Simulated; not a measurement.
# Fe2In4S7Se, r2SCAN: a self-consistent calculation at fixed positions

Program: an electronic-structure code (development build), plane waves with its own PAW datasets. The cell is a crystal's, with a point defect. It was generated, and needn't be a real material.

## Input

Lengths are in Å, energies in eV and positions fractional. Keys for the starting density, mixing and convergence are left out.

```yaml
crystal:
  lattice:
    - [0.081145, 5.462296, 5.400833]
    - [5.468817, 0.064429, 5.417549]
    - [5.44918, 5.459376, 0.084065]
  atoms:
    - { symbol: Fe, position: [0.002511, 0.989189, 0.00069] }
    - { symbol: Fe, position: [0.24513, 0.248165, 0.255129] }
    - { symbol: In, position: [0.626124, 0.624865, 0.622202] }
    - { symbol: In, position: [0.117954, 0.619354, 0.634212] }
    - { symbol: In, position: [0.621241, 0.62414, 0.125025] }
    - { symbol: In, position: [0.619546, 0.124296, 0.629175] }
    - { symbol: S, position: [0.386988, 0.388946, 0.380289] }
    - { symbol: S, position: [0.405952, 0.870537, 0.862553] }
    - { symbol: S, position: [0.388816, 0.381431, 0.844929] }
    - { symbol: Se, position: [0.872267, 0.392242, 0.870845] }
    - { symbol: S, position: [0.852601, 0.375094, 0.385491] }
    - { symbol: S, position: [0.867411, 0.867072, 0.86367] }
    - { symbol: S, position: [0.378385, 0.853235, 0.386303] }
    - { symbol: S, position: [0.865736, 0.866018, 0.399288] }
kpoints:
  mp_grid: { grid: [3, 3, 3], shift: [0.0, 0.0, 0.5] }
magnetization:
  spin_polarized: false
scf:
  occupations: { method: fermi_dirac }
  lower_state_search: "off"
hamiltonian:
  pseudopotentials: { kind: paw }
  xc: r2scan
basis:
  ecutwfc: 500
```

## Result

- Free energy: -43241.1557 eV per cell, -3088.6540 eV per atom (its zero depends on the PAW datasets)
- Energy extrapolated to zero smearing: -43240.9812 eV per cell
- Valence electrons: 142
- k-points at the start of the run: 14
- Spin: not polarised

Electrons near each atom are the smooth valence density's integral over a sphere (radii in Å: Fe 1.40, In 1.40, S 1.32, Se 1.40). The spheres may overlap, only waves up to 11 Å⁻¹ are summed, and the values aren't ionic charges.

| Atom | Electrons |
|---|---|
| Fe 1 | 15.14 |
| Fe 2 | 15.08 |
| In 3 | 11.42 |
| In 4 | 11.46 |
| In 5 | 11.45 |
| In 6 | 11.44 |
| S 7 | 5.37 |
| S 8 | 5.37 |
| S 9 | 5.35 |
| Se 10 | 15.18 |
| S 11 | 5.34 |
| S 12 | 5.37 |
| S 13 | 5.33 |
| S 14 | 5.34 |

Long-wave Fourier components of the smooth valence density, as its integral over the cell times exp(-iG·r), in electrons:

| h k l | d, Å | Re | Im |
|---|---|---|---|
| 1 1 1 | 6.329 | 2.66 | -10.6 |
| 0 1 0 | 6.230 | -10.4 | -2.35 |
| 1 0 0 | 6.204 | 3.66 | 9.96 |
| 0 0 1 | 6.199 | 3.03 | 10.8 |
| 1 0 1 | 5.428 | -0.29 | 9.05 |
| 0 1 1 | 5.418 | -0.67 | -8.17 |
| 1 1 0 | 5.366 | -1.50 | -9.20 |
| 1 1 2 | 3.856 | 34.5 | -1.54 |
| 1 2 1 | 3.848 | 16.9 | 4.25 |
| 2 1 1 | 3.840 | 34.6 | 1.11 |
| 1 -1 0 | 3.813 | 16.8 | -1.89 |
| 0 1 -1 | 3.793 | 16.8 | 2.60 |
| 1 0 -1 | 3.777 | 34.5 | 0.14 |
| 2 1 2 | 3.296 | 29.8 | -16.6 |

This state isn't known to be the ground state.
